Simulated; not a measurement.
# Ta2O6Tl2, a composed functional: a self-consistent calculation at fixed positions

Program: an electronic-structure code (development build), plane waves with its own PAW datasets. The cell is a known structure type with other elements put in, at an estimated volume. It was generated, and needn't be a real material.

## Input

Lengths are in Å, energies in eV and positions fractional. Keys for the starting density, mixing and convergence are left out.

```yaml
crystal:
  lattice:
    - [5.760081, 0.0, 0.0]
    - [-2.88004, 4.988382, 0.0]
    - [0.0, -3.325584, 4.763828]
  atoms:
    - { symbol: Ta, position: [0.0, 0.0, 0.0] }
    - { symbol: Ta, position: [0.5, 0.0, 0.5] }
    - { symbol: O, position: [0.8108, 0.5117, 0.753] }
    - { symbol: O, position: [0.2413, 0.0521, 0.753] }
    - { symbol: O, position: [0.7009, 0.9422, 0.753] }
    - { symbol: O, position: [0.7413, 0.9422, 0.253] }
    - { symbol: O, position: [0.2009, 0.5117, 0.253] }
    - { symbol: O, position: [0.3108, 0.0521, 0.253] }
    - { symbol: Tl, position: [0.2492, 0.4984, 0.7476] }
    - { symbol: Tl, position: [0.7492, 0.4984, 0.2476] }
kpoints:
  mp_grid: { grid: [4, 5, 4], shift: [0.0, 0.5, 0.0] }
magnetization:
  spin_polarized: false
scf:
  occupations: { method: fermi_dirac, width: 0.0758 }
  lower_state_search: "off"
hamiltonian:
  pseudopotentials: { kind: paw }
  xc: { exchange: rpw86, correlation: pbe }
basis:
  ecutwfc: 420
```

## Result

- Free energy: -46508.3114 eV per cell, -4650.8311 eV per atom (its zero depends on the PAW datasets)
- Energy extrapolated to zero smearing: -46508.3100 eV per cell
- Valence electrons: 88
- k-points at the start of the run: 42
- Spin: not polarised

Electrons near each atom are the smooth valence density's integral over a sphere (radii in Å: Ta 1.40, O 0.95, Tl 1.40). The spheres may overlap, only waves up to 11 Å⁻¹ are summed, and the values aren't ionic charges.

| Atom | Electrons |
|---|---|
| Ta 1 | 11.31 |
| Ta 2 | 11.31 |
| O 3 | 5.71 |
| O 4 | 5.71 |
| O 5 | 5.71 |
| O 6 | 5.71 |
| O 7 | 5.71 |
| O 8 | 5.71 |
| Tl 9 | 11.28 |
| Tl 10 | 11.28 |

Long-wave Fourier components of the smooth valence density, as its integral over the cell times exp(-iG·r), in electrons:

| h k l | d, Å | Re | Im |
|---|---|---|---|
| 0 1 0 | 4.090 | 7.95 | 0.96 |
| 1 0 -1 | 4.090 | 7.95 | -0.96 |
| 1 -1 1 | 4.090 | 7.95 | 0.96 |
| 1 0 1 | 2.905 | 17.8 | 1.57 |
| 1 -1 -1 | 2.905 | 17.8 | -1.57 |
| 0 1 -2 | 2.905 | 17.8 | -1.57 |
| 1 1 -1 | 2.880 | 15.7 | 0.00 |
| 2 -1 0 | 2.880 | 15.7 | 0.00 |
| 1 -2 1 | 2.880 | 15.7 | 0.00 |
| 2 -1 1 | 2.465 | 10.1 | -0.20 |
| 1 1 0 | 2.465 | -10.1 | 0.20 |
| 1 -2 0 | 2.465 | 10.1 | 0.20 |
| 1 1 -2 | 2.465 | 10.1 | 0.20 |
| 1 -2 2 | 2.465 | -10.1 | 0.20 |

This state isn't known to be the ground state.
